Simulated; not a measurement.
# PdO6BBa2, PBE: a self-consistent calculation at fixed positions

Program: an electronic-structure code (development build), plane waves with its own PAW datasets. The cell is a known structure type with other elements put in, at an estimated volume. It was generated, and needn't be a real material.

## Input

Lengths are in Å, energies in eV and positions fractional. Keys for the starting density, mixing and convergence are left out.

```yaml
crystal:
  lattice:
    - [0.0, 5.225397, 0.0]
    - [5.225397, 0.0, 0.0]
    - [2.612699, 2.612699, -4.03923]
  atoms:
    - { symbol: Pd, position: [0.0, 0.0, 0.0] }
    - { symbol: O, position: [0.244, 0.263, 0.0] }
    - { symbol: O, position: [0.263, 0.756, 0.0] }
    - { symbol: O, position: [0.756, 0.737, 0.0] }
    - { symbol: O, position: [0.737, 0.244, 0.0] }
    - { symbol: B, position: [0.5, 0.5, 0.0] }
    - { symbol: O, position: [0.281, 0.281, 0.438] }
    - { symbol: O, position: [0.719, 0.719, 0.562] }
    - { symbol: Ba, position: [0.75, 0.25, 0.5] }
    - { symbol: Ba, position: [0.25, 0.75, 0.5] }
kpoints:
  mp_grid: { grid: [4, 4, 5], shift: [0.0, 0.0, 0.0] }
magnetization:
  spin_polarized: false
scf:
  occupations: { method: tetrahedron }
  lower_state_search: "off"
hamiltonian:
  pseudopotentials: { kind: paw }
  xc: pbe
basis:
  ecutwfc: 420
```

## Result

- Free energy: -22429.2357 eV per cell, -2242.9236 eV per atom (its zero depends on the PAW datasets)
- Valence electrons: 77
- k-points at the start of the run: 42
- Spin: not polarised

Electrons near each atom are the smooth valence density's integral over a sphere (radii in Å: Pd 1.40, O 0.95, B 1.15, Ba 1.40). The spheres may overlap, only waves up to 11 Å⁻¹ are summed, and the values aren't ionic charges.

| Atom | Electrons |
|---|---|
| Pd 1 | 18.31 |
| O 2 | 5.71 |
| O 3 | 5.71 |
| O 4 | 5.71 |
| O 5 | 5.71 |
| B 6 | 2.77 |
| O 7 | 5.64 |
| O 8 | 5.64 |
| Ba 9 | 7.56 |
| Ba 10 | 7.56 |

Long-wave Fourier components of the smooth valence density, as its integral over the cell times exp(-iG·r), in electrons:

| h k l | d, Å | Re | Im |
|---|---|---|---|
| 0 1 0 | 4.388 | 9.90 | 0.00 |
| 0 1 1 | 4.388 | 9.90 | 0.00 |
| 1 0 0 | 4.388 | 9.90 | 0.00 |
| 1 0 1 | 4.388 | 9.90 | 0.00 |
| 0 0 1 | 4.039 | 15.5 | 0.00 |
| 1 1 1 | 3.695 | 14.7 | 0.00 |
| 1 -1 0 | 3.695 | 14.7 | 0.00 |
| 1 1 0 | 2.726 | 9.21 | 0.00 |
| 1 1 2 | 2.726 | 9.21 | 0.00 |
| 1 -1 1 | 2.726 | 9.21 | 0.00 |
| 1 -1 -1 | 2.726 | 9.21 | 0.00 |
| 0 2 1 | 2.613 | 8.12 | 0.00 |
| 2 0 1 | 2.613 | 8.12 | 0.00 |
| 1 0 -1 | 2.394 | 12.4 | 0.00 |

This state isn't known to be the ground state.
